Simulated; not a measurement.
# Rh16, PBE: a self-consistent calculation at fixed positions

Program: an electronic-structure code (development build), plane waves with its own PAW datasets. The cell is a slab in vacuum. It was generated, and needn't be a real material.

## Input

Lengths are in Å, energies in eV and positions fractional. Keys for the starting density, mixing and convergence are left out.

```yaml
crystal:
  lattice:
    - [2.667647, 0.0, 0.0]
    - [1.305172, 4.422651, 0.0]
    - [0.0, 0.0, 31.200005]
  atoms:
    - { symbol: Rh, position: [0.12761, 0.222882, 0.020312] }
    - { symbol: Rh, position: [0.435214, 0.683275, 0.054325] }
    - { symbol: Rh, position: [0.703337, 0.14044, 0.091231] }
    - { symbol: Rh, position: [0.956898, 0.593522, 0.129042] }
    - { symbol: Rh, position: [0.273319, 0.044186, 0.163981] }
    - { symbol: Rh, position: [0.547227, 0.507076, 0.20155] }
    - { symbol: Rh, position: [0.826024, 0.952677, 0.237152] }
    - { symbol: Rh, position: [0.103421, 0.420843, 0.273851] }
    - { symbol: Rh, position: [0.359379, 0.876754, 0.310496] }
    - { symbol: Rh, position: [0.631137, 0.330824, 0.346748] }
    - { symbol: Rh, position: [0.935325, 0.783651, 0.384078] }
    - { symbol: Rh, position: [0.205857, 0.237607, 0.419472] }
    - { symbol: Rh, position: [0.46808, 0.688594, 0.457048] }
    - { symbol: Rh, position: [0.757412, 0.15539, 0.494334] }
    - { symbol: Rh, position: [0.041258, 0.615298, 0.53111] }
    - { symbol: Rh, position: [0.312836, 0.064498, 0.566701] }
kpoints:
  mp_grid: { grid: [7, 4, 1], shift: [0.5, 0.5, 0.0] }
magnetization:
  spin_polarized: false
scf:
  occupations: { method: fermi_dirac }
  lower_state_search: "off"
hamiltonian:
  pseudopotentials: { kind: paw }
  xc: pbe
basis:
  ecutwfc: 420
```

## Result

- Free energy: -102442.3537 eV per cell, -6402.6471 eV per atom (its zero depends on the PAW datasets)
- Energy extrapolated to zero smearing: -102441.9574 eV per cell
- Valence electrons: 272
- k-points at the start of the run: 14
- Spin: not polarised

Electrons near each atom are the smooth valence density's integral over a sphere (radii in Å: Rh 1.40). The spheres may overlap, only waves up to 11 Å⁻¹ are summed, and the values aren't ionic charges.

| Atom | Electrons |
|---|---|
| Rh 1 | 16.20 |
| Rh 2 | 16.34 |
| Rh 3 | 16.51 |
| Rh 4 | 16.50 |
| Rh 5 | 16.51 |
| Rh 6 | 16.53 |
| Rh 7 | 16.51 |
| Rh 8 | 16.51 |
| Rh 9 | 16.50 |
| Rh 10 | 16.51 |
| Rh 11 | 16.50 |
| Rh 12 | 16.49 |
| Rh 13 | 16.46 |
| Rh 14 | 16.46 |
| Rh 15 | 16.34 |
| Rh 16 | 16.16 |

Long-wave Fourier components of the smooth valence density, as its integral over the cell times exp(-iG·r), in electrons:

| h k l | d, Å | Re | Im |
|---|---|---|---|
| 0 0 1 | 31.200 | -37.4 | -137 |
| 0 0 2 | 15.600 | 31.5 | -19.7 |
| 0 0 3 | 10.400 | -24.1 | -23.0 |
| 0 0 4 | 7.800 | 14.6 | -28.3 |
| 0 0 5 | 6.240 | -5.85 | -1.47 |
| 0 0 6 | 5.200 | -1.43 | -24.6 |
| 0 0 7 | 4.457 | 5.24 | -1.87 |
| 0 1 0 | 4.423 | 6.37 | -7.09 |
| 0 1 1 | 4.379 | -3.04 | -1.41 |
| 0 1 -1 | 4.379 | -6.75 | -9.00 |
| 0 1 2 | 4.255 | 2.54 | -14.5 |
| 0 1 -2 | 4.255 | 5.13 | -2.25 |
| 0 1 3 | 4.070 | 0.38 | -1.35 |
| 0 1 -3 | 4.070 | 0.58 | -14.8 |

This state isn't known to be the ground state.
